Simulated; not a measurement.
# Ag4Li8Pb4, r2SCAN: a self-consistent calculation at fixed positions

Program: an electronic-structure code (development build), plane waves with its own PAW datasets. The cell is a slab in vacuum. It was generated, and needn't be a real material.

## Input

Lengths are in Å, energies in eV and positions fractional. Keys for the starting density, mixing and convergence are left out.

```yaml
crystal:
  lattice:
    - [4.85392, 0.0, 0.0]
    - [2.484125, 4.198137, 0.0]
    - [0.0, 0.0, 31.50180298]
  atoms:
    - { symbol: Ag, position: [0.926254, 0.859726, 0.3018601] }
    - { symbol: Ag, position: [0.180414, 0.300292, 0.42214007] }
    - { symbol: Ag, position: [0.618452, 0.495542, 0.5581859] }
    - { symbol: Ag, position: [0.766963, 0.022689, 0.67975576] }
    - { symbol: Li, position: [0.601155, 0.532723, 0.36628038] }
    - { symbol: Li, position: [0.846941, 0.893612, 0.49193698] }
    - { symbol: Li, position: [0.304538, 0.234756, 0.62072674] }
    - { symbol: Li, position: [0.543073, 0.646617, 0.73017418] }
    - { symbol: Pb, position: [0.221094, 0.212816, 0.34469767] }
    - { symbol: Pb, position: [0.545051, 0.57709, 0.46291349] }
    - { symbol: Pb, position: [0.790944, 0.892223, 0.58863936] }
    - { symbol: Pb, position: [0.253417, 0.231203, 0.70547138] }
    - { symbol: Li, position: [0.574294, 0.565373, 0.26982583] }
    - { symbol: Li, position: [0.83904, 0.899079, 0.39910584] }
    - { symbol: Li, position: [0.176599, 0.248122, 0.52650334] }
    - { symbol: Li, position: [0.556579, 0.521787, 0.65535621] }
kpoints:
  mp_grid: { grid: [4, 4, 1], shift: [0.0, 0.5, 0.0] }
magnetization:
  spin_polarized: false
scf:
  occupations: { method: fermi_dirac }
  lower_state_search: "off"
hamiltonian:
  pseudopotentials: { kind: paw }
  xc: r2scan
efield:
  axis: 3
  dipole_correction: true
  amplitude: 0.043
basis:
  ecutwfc: 500
```

## Result

- Free energy: -79739.3040 eV per cell, -4983.7065 eV per atom (its zero depends on the PAW datasets)
- Energy extrapolated to zero smearing: -79739.2114 eV per cell
- Valence electrons: 156
- k-points at the start of the run: 8
- Spin: not polarised

Electrons near each atom are the smooth valence density's integral over a sphere (radii in Å: Ag 1.40, Li 1.40, Pb 1.40). The spheres may overlap, only waves up to 11 Å⁻¹ are summed, and the values aren't ionic charges.

| Atom | Electrons |
|---|---|
| Ag 1 | 17.96 |
| Ag 2 | 18.18 |
| Ag 3 | 18.12 |
| Ag 4 | 18.34 |
| Li 5 | 2.64 |
| Li 6 | 2.56 |
| Li 7 | 2.98 |
| Li 8 | 2.57 |
| Pb 9 | 12.18 |
| Pb 10 | 12.07 |
| Pb 11 | 12.18 |
| Pb 12 | 12.32 |
| Li 13 | 2.31 |
| Li 14 | 2.58 |
| Li 15 | 2.54 |
| Li 16 | 2.86 |

Long-wave Fourier components of the smooth valence density, as the integral over the cell of the density times exp(-iG·r), in electrons:

| h k l | d, Å | Re | Im |
|---|---|---|---|
| 0 0 1 | 31.502 | -100 | 3.91 |
| 0 0 2 | 15.751 | -1.17 | -1.33 |
| 0 0 3 | 10.501 | 41.3 | -3.77 |
| 0 0 4 | 7.875 | -7.37 | 3.21 |
| 0 0 5 | 6.300 | -22.6 | 2.93 |
| 0 0 6 | 5.250 | -1.89 | -6.64 |
| 0 0 7 | 4.500 | 45.8 | 3.06 |
| 1 1 0 | 4.227 | -11.4 | 12.7 |
| 0 1 0 | 4.198 | 3.46 | -12.6 |
| 1 1 1 | 4.189 | 1.48 | 4.21 |
| 1 1 -1 | 4.189 | 9.74 | -3.67 |
| 1 0 0 | 4.177 | 0.07 | 14.3 |
| 0 1 1 | 4.161 | 16.7 | 15.2 |
| 0 1 -1 | 4.161 | 1.36 | 3.29 |

This state isn't known to be the ground state.
